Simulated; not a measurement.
# B3BiO6, PBE: a self-consistent calculation at fixed positions

Program: an electronic-structure code (development build), plane waves with its own PAW datasets. The cell is strained, with displaced atoms. It was generated, and needn't be a real material.

## Input

Lengths are in Å, energies in eV and positions fractional. Keys for the starting density, mixing and convergence are left out.

```yaml
crystal:
  lattice:
    - [3.566399, 2.560177, 0.005702]
    - [3.514337, -2.485978, 0.067957]
    - [1.678758, 0.096418, -6.225957]
  atoms:
    - { symbol: B, position: [0.717356, 0.280078, 0.493223] }
    - { symbol: B, position: [0.309933, 0.200846, 0.302588] }
    - { symbol: B, position: [0.797971, 0.691565, 0.711342] }
    - { symbol: Bi, position: [0.984977, 0.019583, 0.004571] }
    - { symbol: O, position: [0.414856, 0.312401, 0.452061] }
    - { symbol: O, position: [0.666589, 0.620709, 0.550256] }
    - { symbol: O, position: [0.490454, 0.078756, 0.133361] }
    - { symbol: O, position: [0.912684, 0.514535, 0.868883] }
    - { symbol: O, position: [0.801608, 0.024862, 0.687535] }
    - { symbol: O, position: [0.972649, 0.20894, 0.304839] }
kpoints:
  mp_grid: { grid: [5, 5, 3], shift: [0.5, 0.5, 0.5] }
magnetization:
  spin_polarized: false
scf:
  occupations: { method: fermi_dirac }
  lower_state_search: "off"
hamiltonian:
  pseudopotentials: { kind: paw }
  xc: pbe
basis:
  ecutwfc: 420
```

## Result

- Free energy: -16274.2694 eV per cell, -1627.4269 eV per atom (its zero depends on the PAW datasets)
- Energy extrapolated to zero smearing: -16274.2694 eV per cell
- Valence electrons: 60
- k-points at the start of the run: 38
- Spin: not polarised

Electrons near each atom are the smooth valence density's integral over a sphere (radii in Å: B 1.15, Bi 1.40, O 0.95). The spheres may overlap, only waves up to 11 Å⁻¹ are summed, and the values aren't ionic charges.

| Atom | Electrons |
|---|---|
| B 1 | 5.13 |
| B 2 | 5.39 |
| B 3 | 5.66 |
| Bi 4 | 12.81 |
| O 5 | 6.07 |
| O 6 | 5.93 |
| O 7 | 5.98 |
| O 8 | 6.03 |
| O 9 | 5.96 |
| O 10 | 5.98 |

Long-wave Fourier components of the smooth valence density, as the integral over the cell of the density times exp(-iG·r), in electrons:

| h k l | d, Å | Re | Im |
|---|---|---|---|
| 0 0 1 | 6.242 | 1.44 | -0.41 |
| 1 0 0 | 4.090 | 8.44 | 12.7 |
| 0 1 0 | 4.037 | 9.57 | -11.8 |
| 1 0 1 | 3.722 | 3.08 | 2.25 |
| 0 1 1 | 3.605 | 0.87 | -3.13 |
| 1 1 0 | 3.428 | 1.05 | -0.33 |
| 1 1 1 | 3.382 | 0.53 | -0.85 |
| 0 1 -1 | 3.209 | 21.2 | 7.00 |
| 1 0 -1 | 3.182 | 21.6 | -7.03 |
| 0 0 2 | 3.121 | 7.19 | -0.63 |
| 1 1 -1 | 2.730 | 3.45 | -0.38 |
| 1 0 2 | 2.713 | 2.33 | 6.91 |
| 1 1 2 | 2.663 | 9.74 | -0.21 |
| 0 1 2 | 2.636 | 3.73 | -7.97 |

This state isn't known to be the ground state.
